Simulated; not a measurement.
# PtSe, r2SCAN: a self-consistent calculation at fixed positions

Program: an electronic-structure code (development build), plane waves with its own PAW datasets. The cell is a known structure type with other elements put in, at an estimated volume. It was generated, and needn't be a real material.

## Input

Lengths are in Å, energies in eV and positions fractional. Keys for the starting density, mixing and convergence are left out.

```yaml
crystal:
  lattice:
    - [0.0, 2.798317, 2.798317]
    - [2.798317, 0.0, 2.798317]
    - [2.798317, 2.798317, 0.0]
  atoms:
    - { symbol: Pt, position: [0.0, 0.0, 0.0] }
    - { symbol: Se, position: [0.5, 0.5, 0.5] }
kpoints:
  mp_grid: { grid: [6, 6, 6], shift: [0.0, 0.0, 0.0] }
magnetization:
  spin_polarized: false
scf:
  occupations: { method: fermi_dirac, width: 0.0225 }
  lower_state_search: "off"
hamiltonian:
  pseudopotentials: { kind: paw }
  xc: r2scan
basis:
  ecutwfc: 500
```

## Result

- Free energy: -18014.5094 eV per cell, -9007.2547 eV per atom (its zero depends on the PAW datasets)
- Energy extrapolated to zero smearing: -18014.5065 eV per cell
- Valence electrons: 34
- k-points at the start of the run: 16
- Spin: not polarised

Electrons near each atom are the smooth valence density's integral over a sphere (radii in Å: Pt 1.40, Se 1.40). The spheres may overlap, only waves up to 11 Å⁻¹ are summed, and the values aren't ionic charges.

| Atom | Electrons |
|---|---|
| Pt 1 | 16.70 |
| Se 2 | 14.83 |

Long-wave Fourier components of the smooth valence density, as its integral over the cell times exp(-iG·r), in electrons:

| h k l | d, Å | Re | Im |
|---|---|---|---|
| 0 0 1 | 3.231 | 0.28 | 0.00 |
| 0 1 0 | 3.231 | 0.28 | 0.00 |
| 1 0 0 | 3.231 | 0.28 | 0.00 |
| 1 1 1 | 3.231 | 0.28 | 0.00 |
| 0 1 1 | 2.798 | 20.4 | 0.00 |
| 1 0 1 | 2.798 | 20.4 | 0.00 |
| 1 1 0 | 2.798 | 20.4 | 0.00 |
| 0 1 -1 | 1.979 | 14.0 | 0.00 |
| 1 0 -1 | 1.979 | 14.0 | 0.00 |
| 1 1 2 | 1.979 | 14.0 | 0.00 |
| 1 2 1 | 1.979 | 14.0 | 0.00 |
| 1 -1 0 | 1.979 | 14.0 | 0.00 |
| 2 1 1 | 1.979 | 14.0 | 0.00 |
| 1 1 -1 | 1.687 | -1.92 | 0.00 |

This state isn't known to be the ground state.
